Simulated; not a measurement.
# O2Ho2Se, PBEsol: a self-consistent calculation at fixed positions

Program: an electronic-structure code (development build), plane waves with its own PAW datasets. The cell matches entry 2310836 of the Crystallography Open Database, at 1.017 times its volume per atom.

## Input

Lengths are in Å, energies in eV and positions fractional. Keys for the starting density, mixing and convergence are left out.

```yaml
crystal:
  lattice:
    - [3.82818753, 0.0, 0.0]
    - [-1.91409377, 3.31530895, 0.0]
    - [0.0, 0.0, 6.80365559]
  atoms:
    - { symbol: O, position: [0.3333, 0.6667, 0.62] }
    - { symbol: O, position: [0.6667, 0.3333, 0.38] }
    - { symbol: Ho, position: [0.3333, 0.6667, 0.29] }
    - { symbol: Ho, position: [0.6667, 0.3333, 0.71] }
    - { symbol: Se, position: [0.0, 0.0, 0.0] }
kpoints:
  mp_grid: { grid: [5, 5, 3], shift: [0.0, 0.0, 0.5] }
magnetization:
  spin_polarized: false
scf:
  occupations: { method: fermi_dirac }
  lower_state_search: "off"
hamiltonian:
  pseudopotentials: { kind: paw }
  xc: pbesol
basis:
  ecutwfc: 420
```

## Result

- Free energy: -28966.3574 eV per cell, -5793.2715 eV per atom (its zero depends on the PAW datasets)
- Energy extrapolated to zero smearing: -28965.7304 eV per cell
- Valence electrons: 70
- k-points at the start of the run: 24
- Spin: not polarised

Electrons near each atom are the smooth valence density's integral over a sphere (radii in Å: O 0.95, Ho 1.40, Se 1.40). The spheres may overlap, only waves up to 11 Å⁻¹ are summed, and the values aren't ionic charges.

| Atom | Electrons |
|---|---|
| O 1 | 5.66 |
| O 2 | 5.66 |
| Ho 3 | 19.03 |
| Ho 4 | 19.03 |
| Se 5 | 15.10 |

Long-wave Fourier components of the smooth valence density, as its integral over the cell times exp(-iG·r), in electrons:

| h k l | d, Å | Re | Im |
|---|---|---|---|
| 0 0 1 | 6.804 | -2.97 | 0.00 |
| 0 0 2 | 3.402 | -13.3 | 0.00 |
| 0 1 0 | 3.315 | -7.67 | 0.00 |
| 1 0 0 | 3.315 | -7.67 | 0.00 |
| 1 -1 0 | 3.315 | -7.69 | 0.00 |
| 0 1 1 | 2.980 | 34.8 | 0.00 |
| 0 1 -1 | 2.980 | 0.26 | 0.00 |
| 1 0 1 | 2.980 | 0.26 | 0.00 |
| 1 0 -1 | 2.980 | 34.8 | 0.00 |
| 1 -1 1 | 2.980 | 34.8 | 0.00 |
| 1 -1 -1 | 2.980 | 0.27 | 0.00 |
| 0 1 2 | 2.374 | 15.8 | 0.00 |
| 0 1 -2 | 2.374 | 21.7 | 0.00 |
| 1 0 2 | 2.374 | 21.7 | 0.00 |

This state isn't known to be the ground state.
